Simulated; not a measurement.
# F4O2, r2SCAN: a self-consistent calculation at fixed positions

Program: an electronic-structure code (development build), plane waves with its own PAW datasets. The cell is a known structure type with other elements put in, at an estimated volume. It was generated, and needn't be a real material.

## Input

Lengths are in Å, energies in eV and positions fractional. Keys for the starting density, mixing and convergence are left out.

```yaml
crystal:
  lattice:
    - [1.329351, 2.302499, 0.0]
    - [-1.329351, 2.302499, 0.0]
    - [0.0, -1.535, 9.537851]
  atoms:
    - { symbol: F, position: [0.29, 0.29, 0.87] }
    - { symbol: F, position: [0.71, 0.71, 0.13] }
    - { symbol: F, position: [0.123, 0.123, 0.369] }
    - { symbol: F, position: [0.877, 0.877, 0.631] }
    - { symbol: O, position: [0.417, 0.417, 0.251] }
    - { symbol: O, position: [0.583, 0.583, 0.749] }
kpoints:
  mp_grid: { grid: [8, 8, 2], shift: [0.5, 0.5, 0.5] }
magnetization:
  spin_polarized: false
scf:
  occupations: { method: cold, width: 0.0196 }
  lower_state_search: "off"
hamiltonian:
  pseudopotentials: { kind: paw }
  xc: r2scan
basis:
  ecutwfc: 500
```

## Result

- Free energy: -4350.7939 eV per cell, -725.1323 eV per atom (its zero depends on the PAW datasets)
- Energy extrapolated to zero smearing: -4350.7940 eV per cell
- Valence electrons: 40
- k-points at the start of the run: 36
- Spin: not polarised

Electrons near each atom are the smooth valence density's integral over a sphere (radii in Å: F 0.96, O 0.95). The spheres may overlap, only waves up to 11 Å⁻¹ are summed, and the values aren't ionic charges.

| Atom | Electrons |
|---|---|
| F 1 | 6.45 |
| F 2 | 6.45 |
| F 3 | 6.46 |
| F 4 | 6.46 |
| O 5 | 5.09 |
| O 6 | 5.09 |

Long-wave Fourier components of the smooth valence density, as its integral over the cell times exp(-iG·r), in electrons:

| h k l | d, Å | Re | Im |
|---|---|---|---|
| 0 0 2 | 4.769 | -11.8 | 0.00 |
| 0 0 3 | 3.179 | 0.28 | 0.00 |
| 0 0 4 | 2.385 | -11.2 | 0.00 |
| 0 1 0 | 2.295 | -1.53 | 0.00 |
| 1 0 0 | 2.295 | -1.53 | 0.00 |
| 1 1 -1 | 2.295 | -1.54 | 0.00 |
| 0 1 -1 | 2.273 | -4.23 | 0.00 |
| 1 0 -1 | 2.273 | -4.23 | 0.00 |
| 1 1 0 | 2.273 | -4.22 | 0.00 |
| 0 1 1 | 2.192 | -7.02 | 0.00 |
| 1 0 1 | 2.192 | -7.02 | 0.00 |
| 1 1 -2 | 2.192 | -7.02 | 0.00 |
| 1 1 1 | 2.136 | -8.92 | 0.00 |
| 0 1 -2 | 2.136 | -8.93 | 0.00 |

This state isn't known to be the ground state.
